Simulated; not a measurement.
# Ga3LaBa, PBE with spin-orbit coupling: a self-consistent calculation at fixed positions

Program: an electronic-structure code (development build), plane waves with its own PAW datasets. The cell is a crystal's, with a point defect. It was generated, and needn't be a real material.

## Input

Lengths are in Å, energies in eV and positions fractional. Keys for the starting density, mixing and convergence are left out.

```yaml
crystal:
  lattice:
    - [0.02732, 4.752164, -0.029608]
    - [4.668837, 0.02732, 0.097099]
    - [2.232986, 2.424837, -5.644271]
  atoms:
    - { symbol: Ga, position: [0.779302, 0.211453, 0.478447] }
    - { symbol: La, position: [0.244462, 0.746509, 0.501058] }
    - { symbol: Ga, position: [0.409971, 0.373148, 0.24898] }
    - { symbol: Ga, position: [0.63702, 0.688222, 0.766692] }
    - { symbol: Ba, position: [0.045514, 0.035371, 0.000524] }
kpoints:
  mp_grid: { grid: [4, 4, 3], shift: [0.5, 0.5, 0.0] }
magnetization:
  noncollinear: true
  spin_orbit: true
scf:
  occupations: { method: fermi_dirac }
hamiltonian:
  pseudopotentials: { kind: paw_fr }
  xc: pbe
basis:
  ecutwfc: 420
```

## Result

- Free energy: -23559.8950 eV per cell, -4711.9790 eV per atom (its zero depends on the PAW datasets)
- Energy extrapolated to zero smearing: -23559.8441 eV per cell
- Valence electrons: 60
- k-points at the start of the run: 24
- Spin: spinor wavefunctions, with every site's spin moment under 0.01 μB

Electrons near each atom are the smooth valence density's integral over a sphere (radii in Å: Ga 1.40, La 1.40, Ba 1.40). The spheres may overlap, only waves up to 11 Å⁻¹ are summed, and the values aren't ionic charges.

| Atom | Electrons |
|---|---|
| Ga 1 | 12.06 |
| La 2 | 8.47 |
| Ga 3 | 12.18 |
| Ga 4 | 12.16 |
| Ba 5 | 7.42 |

Long-wave Fourier components of the smooth valence density, as its integral over the cell times exp(-iG·r), in electrons:

| h k l | d, Å | Re | Im |
|---|---|---|---|
| 0 0 1 | 5.674 | -11.1 | -1.59 |
| 1 0 1 | 4.403 | -9.95 | -2.83 |
| 0 1 0 | 4.379 | -3.56 | -2.83 |
| 1 0 0 | 4.363 | -8.46 | 4.77 |
| 0 1 1 | 4.254 | -16.4 | 6.64 |
| 1 1 1 | 3.349 | 6.86 | -11.2 |
| 1 -1 0 | 3.309 | 9.03 | 4.43 |
| 0 1 -1 | 2.999 | 17.0 | 2.23 |
| 1 0 2 | 2.978 | 14.5 | 1.14 |
| 1 0 -1 | 2.941 | 11.1 | -6.74 |
| 1 1 0 | 2.910 | 13.3 | -0.02 |
| 1 -1 1 | 2.907 | 11.6 | -2.74 |
| 0 1 2 | 2.881 | 15.1 | -7.09 |
| 1 1 2 | 2.859 | 18.5 | -0.28 |

This state isn't known to be the ground state.
